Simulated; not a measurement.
# V2SrSb2, r2SCAN0: a self-consistent calculation at fixed positions

Program: an electronic-structure code (development build), plane waves with its own PAW datasets. The cell is a known structure type with other elements put in, at an estimated volume. It was generated, and needn't be a real material.

## Input

Lengths are in Å, energies in eV and positions fractional. Keys for the starting density, mixing and convergence are left out.

```yaml
crystal:
  lattice:
    - [0.0, 4.514903, 0.0]
    - [4.514903, 0.0, 0.0]
    - [2.257451, 2.257451, -5.454145]
  atoms:
    - { symbol: V, position: [0.75, 0.25, 0.5], spin: 2.0 }
    - { symbol: V, position: [0.25, 0.75, 0.5], spin: 2.0 }
    - { symbol: Sr, position: [0.0, 0.0, 0.0] }
    - { symbol: Sb, position: [0.375, 0.375, 0.25] }
    - { symbol: Sb, position: [0.625, 0.625, 0.75] }
kpoints:
  mp_grid: { grid: [4, 4, 4], shift: [0, 0, 0] }
magnetization:
  spin_polarized: true
scf:
  occupations: { method: fermi_dirac }
hamiltonian:
  pseudopotentials: { kind: paw }
  xc: r2scan0
basis:
  ecutwfc: 500
```

## Result

- Free energy: -22385.8239 eV per cell, -4477.1648 eV per atom (its zero depends on the PAW datasets)
- Energy extrapolated to zero smearing: -22385.8233 eV per cell
- Valence electrons: 66
- k-points at the start of the run: 13
- Spin: collinear
- Total spin moment of the cell: about 6.0 μB

Electrons near each atom are the smooth valence density's integral over a sphere (radii in Å: V 1.40, Sr 1.40, Sb 1.40). The spheres may overlap, only waves up to 11 Å⁻¹ are summed, and the values aren't ionic charges. The spin moments are the program's own, from other spheres that don't overlap.

| Atom | Electrons | Spin moment, μB |
|---|---|---|
| V 1 | 12.18 | 2.56 |
| V 2 | 12.18 | 2.56 |
| Sr 3 | 8.04 | 0.06 |
| Sb 4 | 13.48 | -0.17 |
| Sb 5 | 13.51 | -0.13 |

Long-wave Fourier components of the smooth valence density, as its integral over the cell times exp(-iG·r), in electrons:

| h k l | d, Å | Re | Im |
|---|---|---|---|
| 0 0 1 | 5.454 | -14.9 | -0.01 |
| 0 1 0 | 4.172 | -9.43 | -0.01 |
| 0 1 1 | 4.172 | -9.43 | 0.01 |
| 1 0 0 | 4.172 | -9.43 | -0.01 |
| 1 0 1 | 4.172 | -9.43 | 0.01 |
| 1 1 1 | 3.192 | 6.22 | 0.00 |
| 1 -1 0 | 3.192 | 6.22 | 0.00 |
| 0 1 -1 | 2.832 | 16.3 | 0.03 |
| 1 0 -1 | 2.832 | 16.3 | 0.03 |
| 0 1 2 | 2.832 | 16.3 | -0.03 |
| 1 0 2 | 2.832 | 16.3 | -0.03 |
| 1 1 0 | 2.755 | 19.8 | 0.00 |
| 1 1 2 | 2.755 | 19.8 | 0.00 |
| 1 -1 1 | 2.755 | 19.8 | 0.00 |

This state isn't known to be the ground state.
